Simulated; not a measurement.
# RhLiO2, PBE: a self-consistent calculation at fixed positions

Program: an electronic-structure code (development build), plane waves with its own PAW datasets. The cell matches entry 1008161 of the Crystallography Open Database, at 1.028 times its volume per atom.

## Input

Lengths are in Å, energies in eV and positions fractional. Keys for the starting density, mixing and convergence are left out.

```yaml
crystal:
  lattice:
    - [3.048367, 0.0, 0.0]
    - [-1.524183, 2.639966, 0.0]
    - [-1.524183, 0.879989, 4.811443]
  atoms:
    - { symbol: Rh, position: [0.0, 0.0, 0.0] }
    - { symbol: Li, position: [0.5, 0.5, 0.5] }
    - { symbol: O, position: [0.25, 0.75, 0.75] }
    - { symbol: O, position: [0.75, 0.25, 0.25] }
kpoints:
  mp_grid: { grid: [7, 7, 4], shift: [0.5, 0.5, 0.0] }
magnetization:
  spin_polarized: false
scf:
  occupations: { method: fermi_dirac }
  lower_state_search: "off"
hamiltonian:
  pseudopotentials: { kind: paw }
  xc: pbe
basis:
  ecutwfc: 420
```

## Result

- Free energy: -7742.2167 eV per cell, -1935.5542 eV per atom (its zero depends on the PAW datasets)
- Energy extrapolated to zero smearing: -7742.2160 eV per cell
- Valence electrons: 32
- k-points at the start of the run: 60
- Spin: not polarised

Electrons near each atom are the smooth valence density's integral over a sphere (radii in Å: Rh 1.40, Li 1.40, O 0.95). The spheres may overlap, only waves up to 11 Å⁻¹ are summed, and the values aren't ionic charges.

| Atom | Electrons |
|---|---|
| Rh 1 | 16.35 |
| Li 2 | 3.23 |
| O 3 | 5.62 |
| O 4 | 5.62 |

Long-wave Fourier components of the smooth valence density, as its integral over the cell times exp(-iG·r), in electrons:

| h k l | d, Å | Re | Im |
|---|---|---|---|
| 0 0 1 | 4.811 | 11.5 | 0.00 |
| 0 1 0 | 2.597 | 7.61 | 0.00 |
| 1 0 0 | 2.597 | 7.61 | 0.00 |
| 1 -1 -1 | 2.597 | 7.61 | 0.00 |
| 0 1 1 | 2.479 | 2.90 | 0.00 |
| 1 0 -1 | 2.479 | 2.90 | 0.00 |
| 1 -1 0 | 2.479 | 2.90 | 0.00 |
| 0 0 2 | 2.406 | 2.85 | 0.00 |
| 0 1 -1 | 2.131 | 15.3 | 0.00 |
| 1 -1 -2 | 2.131 | 15.3 | 0.00 |
| 1 0 1 | 2.131 | 15.3 | 0.00 |
| 0 1 2 | 1.948 | 5.05 | 0.00 |
| 1 0 -2 | 1.948 | 5.05 | 0.00 |
| 1 -1 1 | 1.948 | 5.05 | 0.00 |

This state isn't known to be the ground state.
